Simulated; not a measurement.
# F6MnTi, PBEsol +U: a self-consistent calculation at fixed positions

Program: an electronic-structure code (development build), plane waves with its own PAW datasets. The cell is a known structure type with other elements put in, at an estimated volume. It was generated, and needn't be a real material.

## Input

Lengths are in Å, energies in eV and positions fractional. Keys for the starting density, mixing and convergence are left out.

```yaml
crystal:
  lattice:
    - [5.148272, 0.0, 0.0]
    - [-2.574136, 4.458538, 0.0]
    - [-2.574136, 1.486179, 4.543158]
  atoms:
    - { symbol: F, position: [0.385, 0.96, 0.21] }
    - { symbol: F, position: [0.04, 0.215, 0.21] }
    - { symbol: F, position: [0.785, 0.615, 0.21] }
    - { symbol: F, position: [0.615, 0.04, 0.79] }
    - { symbol: F, position: [0.96, 0.785, 0.79] }
    - { symbol: F, position: [0.215, 0.385, 0.79] }
    - { symbol: Mn, position: [0.0, 0.0, 0.0] }
    - { symbol: Ti, position: [0.5, 0.5, 0.5] }
kpoints:
  mp_grid: { grid: [4, 4, 4], shift: [0.0, 0.0, 0.0] }
magnetization:
  spin_polarized: true
scf:
  occupations: { method: cold, width: 0.0284 }
hamiltonian:
  pseudopotentials: { kind: paw }
  xc: pbesol
  hubbard:
    projectors: all-electron-ortho-atomic
    sites:
      - { species: Mn, l: d, u_eff: 4.15 }
      - { species: Ti, l: d, u_eff: 3.06 }
    double_counting: amf
basis:
  ecutwfc: 420
```

## Result

- Free energy: -11150.3241 eV per cell, -1393.7905 eV per atom (its zero depends on the PAW datasets)
- Energy extrapolated to zero smearing: -11150.3241 eV per cell
- Valence electrons: 69
- k-points at the start of the run: 36 (the crystal's symmetry wasn't imposed)
- Spin: collinear
- Total spin moment of the cell: about -1.0 μB

Electrons near each atom are the smooth valence density's integral over a sphere (radii in Å: F 0.96, Mn 1.40, Ti 1.40). The spheres may overlap, only waves up to 11 Å⁻¹ are summed, and the values aren't ionic charges. The spin moments are the program's own, from other spheres that don't overlap.

| Atom | Electrons | Spin moment, μB |
|---|---|---|
| F 1 | 6.70 | -0.01 |
| F 2 | 6.70 | -0.01 |
| F 3 | 6.70 | -0.01 |
| F 4 | 6.70 | -0.01 |
| F 5 | 6.70 | -0.01 |
| F 6 | 6.70 | -0.01 |
| Mn 7 | 16.52 | 0.00 |
| Ti 8 | 10.12 | -0.77 |

Long-wave Fourier components of the smooth valence density, as its integral over the cell times exp(-iG·r), in electrons:

| h k l | d, Å | Re | Im |
|---|---|---|---|
| 0 0 1 | 4.543 | 12.7 | 0.00 |
| 0 1 0 | 4.238 | 8.78 | 0.00 |
| 1 0 0 | 4.238 | 8.75 | 0.00 |
| 1 -1 -1 | 4.238 | 8.71 | 0.00 |
| 0 1 1 | 3.731 | 20.0 | 0.00 |
| 1 0 -1 | 3.731 | 19.9 | 0.00 |
| 1 -1 0 | 3.731 | 19.9 | 0.00 |
| 0 1 -1 | 2.707 | 17.9 | 0.00 |
| 1 0 1 | 2.707 | 17.9 | 0.00 |
| 1 -1 -2 | 2.707 | 17.9 | 0.00 |
| 1 1 0 | 2.574 | 1.53 | 0.00 |
| 1 -2 -1 | 2.574 | 1.63 | 0.00 |
| 2 -1 -1 | 2.574 | 1.56 | 0.00 |
| 0 1 2 | 2.326 | -1.21 | 0.00 |

This state isn't known to be the ground state.
